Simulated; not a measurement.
# Si4Os4Nd2, r2SCAN: a self-consistent calculation at fixed positions

Program: an electronic-structure code (development build), plane waves with its own PAW datasets. The cell is a slab in vacuum. It was generated, and needn't be a real material.

## Input

Lengths are in Å, energies in eV and positions fractional. Keys for the starting density, mixing and convergence are left out.

```yaml
crystal:
  lattice:
    - [5.565505, 0.0, 0.0]
    - [2.573632, 5.371023, 0.0]
    - [0.0, 0.0, 21.71085373]
  atoms:
    - { symbol: Si, position: [0.460849, 0.717571, 0.39150925] }
    - { symbol: Si, position: [0.966759, 0.212054, 0.5265261] }
    - { symbol: Si, position: [0.245651, 0.514282, 0.40475225] }
    - { symbol: Si, position: [0.791258, 0.029131, 0.52851115] }
    - { symbol: Os, position: [0.447369, 0.086406, 0.46921683] }
    - { symbol: Os, position: [0.901131, 0.640226, 0.60849075] }
    - { symbol: Os, position: [0.920611, 0.581123, 0.48186736] }
    - { symbol: Os, position: [0.417806, 0.12049, 0.60099108] }
    - { symbol: Nd, position: [0.910077, 0.137977, 0.40912917] }
    - { symbol: Nd, position: [0.405017, 0.574793, 0.53359364] }
kpoints:
  mp_grid: { grid: [4, 4, 1], shift: [0.5, 0.0, 0.0] }
magnetization:
  spin_polarized: false
scf:
  occupations: { method: fermi_dirac }
  lower_state_search: standard
hamiltonian:
  pseudopotentials: { kind: paw }
  xc: r2scan
efield:
  axis: 3
  dipole_correction: true
basis:
  ecutwfc: 500
```

## Result

- Free energy: -62820.5697 eV per cell, -6282.0570 eV per atom (its zero depends on the PAW datasets)
- Energy extrapolated to zero smearing: -62820.2005 eV per cell
- Valence electrons: 108
- k-points at the start of the run: 8
- Spin: not polarised

Electrons near each atom are the smooth valence density's integral over a sphere (radii in Å: Si 1.40, Os 1.40, Nd 1.40). The spheres may overlap, only waves up to 11 Å⁻¹ are summed, and the values aren't ionic charges.

| Atom | Electrons |
|---|---|
| Si 1 | 3.41 |
| Si 2 | 4.32 |
| Si 3 | 3.68 |
| Si 4 | 4.64 |
| Os 5 | 14.89 |
| Os 6 | 14.44 |
| Os 7 | 14.97 |
| Os 8 | 14.51 |
| Nd 9 | 11.61 |
| Nd 10 | 11.56 |

Long-wave Fourier components of the smooth valence density, as its integral over the cell times exp(-iG·r), in electrons:

| h k l | d, Å | Re | Im |
|---|---|---|---|
| 0 0 1 | 21.711 | -95.2 | 6.65 |
| 0 0 2 | 10.855 | 63.1 | -9.32 |
| 0 0 3 | 7.237 | -26.0 | 6.10 |
| 0 0 4 | 5.428 | -1.65 | 1.85 |
| 0 1 0 | 5.371 | -1.67 | -2.74 |
| 0 1 1 | 5.214 | -2.43 | -0.98 |
| 0 1 -1 | 5.214 | 6.52 | 6.18 |
| 1 0 0 | 5.019 | -0.84 | 2.63 |
| 1 0 1 | 4.890 | 2.06 | -5.25 |
| 1 0 -1 | 4.890 | 0.79 | 1.12 |
| 1 1 0 | 4.862 | -26.8 | 7.73 |
| 0 1 2 | 4.814 | 4.27 | 4.39 |
| 0 1 -2 | 4.814 | -10.7 | -8.25 |
| 1 1 1 | 4.745 | 18.1 | -21.1 |

This state isn't known to be the ground state.
